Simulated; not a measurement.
# Pt2Nb6, PBE: a self-consistent calculation at fixed positions

Program: an electronic-structure code (development build), plane waves with its own PAW datasets. The cell matches entry 1538676 of the Crystallography Open Database, at 0.984 times its volume per atom.

## Input

Lengths are in Å, energies in eV and positions fractional. Keys for the starting density, mixing and convergence are left out.

```yaml
crystal:
  lattice:
    - [5.11939996, 0.0, 0.0]
    - [0.0, 5.11939996, 0.0]
    - [0.0, 0.0, 5.11939996]
  atoms:
    - { symbol: Pt, position: [0.0, 0.0, 0.0] }
    - { symbol: Pt, position: [0.5, 0.5, 0.5] }
    - { symbol: Nb, position: [0.25, 0.0, 0.5] }
    - { symbol: Nb, position: [0.5, 0.75, 0.0] }
    - { symbol: Nb, position: [0.75, 0.0, 0.5] }
    - { symbol: Nb, position: [0.5, 0.25, 0.0] }
    - { symbol: Nb, position: [0.0, 0.5, 0.75] }
    - { symbol: Nb, position: [0.0, 0.5, 0.25] }
kpoints:
  mp_grid: { grid: [4, 4, 4], shift: [0.0, 0.0, 0.0] }
magnetization:
  spin_polarized: true
scf:
  occupations: { method: methfessel_paxton, width: 0.035 }
hamiltonian:
  pseudopotentials: { kind: paw }
  xc: pbe
basis:
  ecutwfc: 420
```

## Result

- Free energy: -52362.9550 eV per cell, -6545.3694 eV per atom (its zero depends on the PAW datasets)
- Energy extrapolated to zero smearing: -52362.9546 eV per cell
- Valence electrons: 114
- k-points at the start of the run: 10
- Spin: collinear
- Total spin moment of the cell: about 0.3 μB

Electrons near each atom are the smooth valence density's integral over a sphere (radii in Å: Pt 1.40, Nb 1.40). The spheres may overlap, only waves up to 11 Å⁻¹ are summed, and the values aren't ionic charges. The spin moments are the program's own, from other spheres that don't overlap.

| Atom | Electrons | Spin moment, μB |
|---|---|---|
| Pt 1 | 17.21 | 0.02 |
| Pt 2 | 17.21 | 0.02 |
| Nb 3 | 11.56 | 0.02 |
| Nb 4 | 11.56 | 0.02 |
| Nb 5 | 11.56 | 0.02 |
| Nb 6 | 11.56 | 0.02 |
| Nb 7 | 11.56 | 0.02 |
| Nb 8 | 11.56 | 0.02 |

Long-wave Fourier components of the smooth valence density, as its integral over the cell times exp(-iG·r), in electrons:

| h k l | d, Å | Re | Im |
|---|---|---|---|
| 0 1 1 | 3.620 | 8.80 | 0.00 |
| 0 1 -1 | 3.620 | 8.80 | 0.00 |
| 1 0 1 | 3.620 | 8.80 | 0.00 |
| 1 0 -1 | 3.620 | 8.80 | 0.00 |
| 1 1 0 | 3.620 | 8.80 | 0.00 |
| 1 -1 0 | 3.620 | 8.80 | 0.00 |
| 0 0 2 | 2.560 | 29.6 | 0.00 |
| 0 2 0 | 2.560 | 29.6 | 0.00 |
| 2 0 0 | 2.560 | 29.6 | 0.00 |
| 0 1 2 | 2.289 | 18.7 | 0.00 |
| 0 1 -2 | 2.289 | 18.7 | 0.00 |
| 0 2 1 | 2.289 | -18.7 | 0.00 |
| 0 2 -1 | 2.289 | -18.7 | 0.00 |
| 1 0 2 | 2.289 | -18.7 | 0.00 |

This state isn't known to be the ground state.
